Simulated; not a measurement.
# S, r2SCAN: a self-consistent calculation at fixed positions

Program: an electronic-structure code (development build), plane waves with its own PAW datasets. The system is an isolated atom, molecule or cluster in a periodic box.

## Input

Lengths are in Å, energies in eV and positions fractional. Keys for the starting density, mixing and convergence are left out.

```yaml
crystal:
  lattice:
    - [11.482583, 0.0, 0.0]
    - [0.0, 9.026051, 0.0]
    - [0.0, 0.0, 11.954961]
  atoms:
    - { symbol: S, position: [0.513452, 0.261349, 0.9127] }
kpoints:
  mp_grid: { grid: [1, 1, 1], shift: [0.0, 0.0, 0.0] }
magnetization:
  spin_polarized: false
scf:
  occupations: { method: fermi_dirac }
  lower_state_search: "off"
hamiltonian:
  pseudopotentials: { kind: paw }
  xc: r2scan
basis:
  ecutwfc: 500
```

## Result

- Free energy: -901.7072 eV per cell, -901.7072 eV per atom (its zero depends on the PAW datasets)
- Energy extrapolated to zero smearing: -901.5163 eV per cell
- Valence electrons: 6
- k-points at the start of the run: 1
- Spin: not polarised

Electrons near each atom are the smooth valence density's integral over a sphere (radii in Å: S 1.32). The spheres may overlap, only waves up to 11 Å⁻¹ are summed, and the values aren't ionic charges.

| Atom | Electrons |
|---|---|
| S 1 | 4.69 |

Long-wave Fourier components of the smooth valence density, as its integral over the cell times exp(-iG·r), in electrons:

| h k l | d, Å | Re | Im |
|---|---|---|---|
| 0 0 1 | 11.955 | 4.83 | 2.95 |
| 1 0 0 | 11.483 | -5.61 | 0.48 |
| 0 1 0 | 9.026 | -0.39 | -5.41 |
| 1 0 1 | 8.281 | -4.76 | -2.38 |
| 1 0 -1 | 8.281 | -4.29 | 3.15 |
| 0 1 1 | 7.204 | 2.35 | -4.55 |
| 0 1 -1 | 7.204 | -2.97 | -4.17 |
| 1 1 0 | 7.096 | 0.79 | 5.03 |
| 1 -1 0 | 7.096 | -0.07 | -5.09 |
| 1 1 1 | 6.102 | -1.84 | 4.44 |
| 1 1 -1 | 6.102 | 3.12 | 3.67 |
| 1 -1 1 | 6.102 | 2.45 | -4.14 |
| 1 -1 -1 | 6.102 | -2.56 | -4.07 |
| 0 0 2 | 5.978 | 2.17 | 4.24 |

This state isn't known to be the ground state.
